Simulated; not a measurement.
# Fe2Au4Rh8, PBEsol: a self-consistent calculation at fixed positions

Program: an electronic-structure code (development build), plane waves with its own PAW datasets. The cell is a known structure type with other elements put in, at an estimated volume. It was generated, and needn't be a real material.

## Input

Lengths are in Å, energies in eV and positions fractional. Keys for the starting density, mixing and convergence are left out.

```yaml
crystal:
  lattice:
    - [3.268765, 0.0, 0.0]
    - [1.634383, -5.394623, 0.0]
    - [0.0, 0.0, -11.052725]
  atoms:
    - { symbol: Fe, position: [0.1128, 0.7744, 0.75] }
    - { symbol: Fe, position: [0.8872, 0.2256, 0.25] }
    - { symbol: Au, position: [0.3686, 0.2628, 0.9286] }
    - { symbol: Au, position: [0.6314, 0.7372, 0.4286] }
    - { symbol: Au, position: [0.6314, 0.7372, 0.0714] }
    - { symbol: Au, position: [0.3686, 0.2628, 0.5714] }
    - { symbol: Rh, position: [0.0, 0.0, 0.0] }
    - { symbol: Rh, position: [0.0, 0.0, 0.5] }
    - { symbol: Rh, position: [0.4656, 0.0688, 0.75] }
    - { symbol: Rh, position: [0.5344, 0.9312, 0.25] }
    - { symbol: Rh, position: [0.264, 0.472, 0.3891] }
    - { symbol: Rh, position: [0.736, 0.528, 0.8891] }
    - { symbol: Rh, position: [0.736, 0.528, 0.6109] }
    - { symbol: Rh, position: [0.264, 0.472, 0.1109] }
kpoints:
  mp_grid: { grid: [6, 4, 2], shift: [0.5, 0.5, 0.0] }
magnetization:
  spin_polarized: false
scf:
  occupations: { method: fermi_dirac }
  lower_state_search: "off"
hamiltonian:
  pseudopotentials: { kind: paw }
  xc: pbesol
basis:
  ecutwfc: 420
```

## Result

- Free energy: -111605.6374 eV per cell, -7971.8312 eV per atom (its zero depends on the PAW datasets)
- Energy extrapolated to zero smearing: -111605.3316 eV per cell
- Valence electrons: 244
- k-points at the start of the run: 24
- Spin: not polarised

Electrons near each atom are the smooth valence density's integral over a sphere (radii in Å: Fe 1.40, Au 1.40, Rh 1.40). The spheres may overlap, only waves up to 11 Å⁻¹ are summed, and the values aren't ionic charges.

| Atom | Electrons |
|---|---|
| Fe 1 | 15.96 |
| Fe 2 | 15.96 |
| Au 3 | 19.33 |
| Au 4 | 19.33 |
| Au 5 | 19.33 |
| Au 6 | 19.33 |
| Rh 7 | 17.06 |
| Rh 8 | 17.06 |
| Rh 9 | 16.90 |
| Rh 10 | 16.90 |
| Rh 11 | 17.10 |
| Rh 12 | 17.10 |
| Rh 13 | 17.10 |
| Rh 14 | 17.10 |

Long-wave Fourier components of the smooth valence density, as its integral over the cell times exp(-iG·r), in electrons:

| h k l | d, Å | Re | Im |
|---|---|---|---|
| 0 0 2 | 5.526 | 22.3 | 0.00 |
| 0 1 0 | 5.395 | -2.58 | 0.00 |
| 0 1 1 | 4.848 | 4.82 | 0.00 |
| 0 1 -1 | 4.848 | -4.82 | 0.00 |
| 0 1 2 | 3.860 | -13.2 | 0.00 |
| 0 1 -2 | 3.860 | -13.2 | 0.00 |
| 1 0 0 | 3.128 | -18.2 | 0.00 |
| 1 1 0 | 3.128 | -18.2 | 0.00 |
| 0 1 3 | 3.042 | 52.9 | 0.00 |
| 0 1 -3 | 3.042 | -52.9 | 0.00 |
| 1 0 1 | 3.010 | 6.91 | 0.00 |
| 1 0 -1 | 3.010 | -6.91 | 0.00 |
| 1 1 1 | 3.010 | -6.91 | 0.00 |
| 1 1 -1 | 3.010 | 6.91 | 0.00 |

This state isn't known to be the ground state.
